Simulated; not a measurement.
# CoS4Mo2, PBE +U: a self-consistent calculation at fixed positions

Program: an electronic-structure code (development build), plane waves with its own PAW datasets. The cell is strained, with displaced atoms. It was generated, and needn't be a real material.

## Input

Lengths are in Å, energies in eV and positions fractional. Keys for the starting density, mixing and convergence are left out.

```yaml
crystal:
  lattice:
    - [-0.020889, 3.273449, 0.017476]
    - [3.748711, -1.632747, 5.240493]
    - [2.856454, -0.045702, -5.229192]
  atoms:
    - { symbol: Co, position: [0.021987, 0.973723, 0.008828], spin: 3, spin_axis: [0.47938, -0.00767, -0.87758] }
    - { symbol: S, position: [0.407301, 0.720923, 0.99228] }
    - { symbol: S, position: [0.60941, 0.253439, 0.956995] }
    - { symbol: S, position: [0.105321, 0.189744, 0.397574] }
    - { symbol: S, position: [0.879553, 0.784673, 0.582695] }
    - { symbol: Mo, position: [0.213826, 0.505309, 0.287194], spin: -2, spin_axis: [0.47938, -0.00767, -0.87758] }
    - { symbol: Mo, position: [0.765378, 0.500289, 0.72138], spin: 2, spin_axis: [0.47938, -0.00767, -0.87758] }
kpoints:
  mp_grid: { grid: [6, 3, 4], shift: [0.0, 0.0, 0.5] }
magnetization:
  noncollinear: true
  spin_orbit: false
scf:
  occupations: { method: fermi_dirac, width: 0.0359 }
hamiltonian:
  pseudopotentials: { kind: paw }
  xc: pbe
  hubbard:
    projectors: all-electron-ortho-atomic
    sites: [{ species: Co, l: d, u_eff: 1.96 }]
basis:
  ecutwfc: 420
```

## Result

- Free energy: -18648.0340 eV per cell, -2664.0049 eV per atom (its zero depends on the PAW datasets)
- Energy extrapolated to zero smearing: -18648.0265 eV per cell
- Valence electrons: 69
- k-points at the start of the run: 72
- Spin: spinor wavefunctions
- Total spin moment of the cell: about (0.7, 0.0, -1.2) μB

Electrons near each atom are the smooth valence density's integral over a sphere (radii in Å: Co 1.39, S 1.32, Mo 1.40). The spheres may overlap, only waves up to 11 Å⁻¹ are summed, and the values aren't ionic charges. The spin moments are the program's own, under a smooth weight round each atom that overlaps its neighbours', so an atom can show some of a neighbour's spin and they needn't add up to the total.

| Atom | Electrons | Spin moment (x, y, z), μB |
|---|---|---|
| Co 1 | 17.11 | 0.59, -0.01, -1.07 |
| S 2 | 5.78 | 0.02, 0.00, -0.04 |
| S 3 | 5.45 | 0.01, 0.00, -0.02 |
| S 4 | 5.51 | 0.01, 0.00, -0.03 |
| S 5 | 5.56 | 0.01, 0.00, -0.01 |
| Mo 6 | 12.65 | 0.00, 0.00, -0.01 |
| Mo 7 | 12.92 | 0.02, 0.00, -0.04 |

Eigenvalues of the Hubbard occupation matrices (spin and orbital together):

- Co 1 3d: 0.23 0.41 0.79 0.83 0.90 0.93 0.94 0.95 0.95 0.96

Long-wave Fourier components of the smooth valence density, as its integral over the cell times exp(-iG·r), in electrons:

| h k l | d, Å | Re | Im |
|---|---|---|---|
| 0 1 0 | 5.797 | -6.19 | 3.08 |
| 0 0 1 | 5.360 | 11.9 | 0.25 |
| 0 1 -1 | 5.238 | 19.7 | 3.56 |
| 0 1 1 | 3.285 | 12.2 | 0.60 |
| 0 2 -1 | 3.201 | 9.28 | 5.49 |
| 1 -1 0 | 3.155 | 11.4 | -3.91 |
| 1 0 0 | 3.145 | 15.1 | -1.12 |
| 0 1 -2 | 2.978 | 20.5 | 4.55 |
| 0 2 0 | 2.898 | 17.7 | 2.04 |
| 1 0 -1 | 2.887 | 21.2 | 1.04 |
| 1 -1 1 | 2.850 | 22.2 | -3.60 |
| 0 0 2 | 2.680 | 4.96 | 0.87 |
| 0 2 -2 | 2.619 | -8.39 | 5.26 |
| 1 -1 -1 | 2.604 | -6.81 | -3.17 |

This state isn't known to be the ground state.
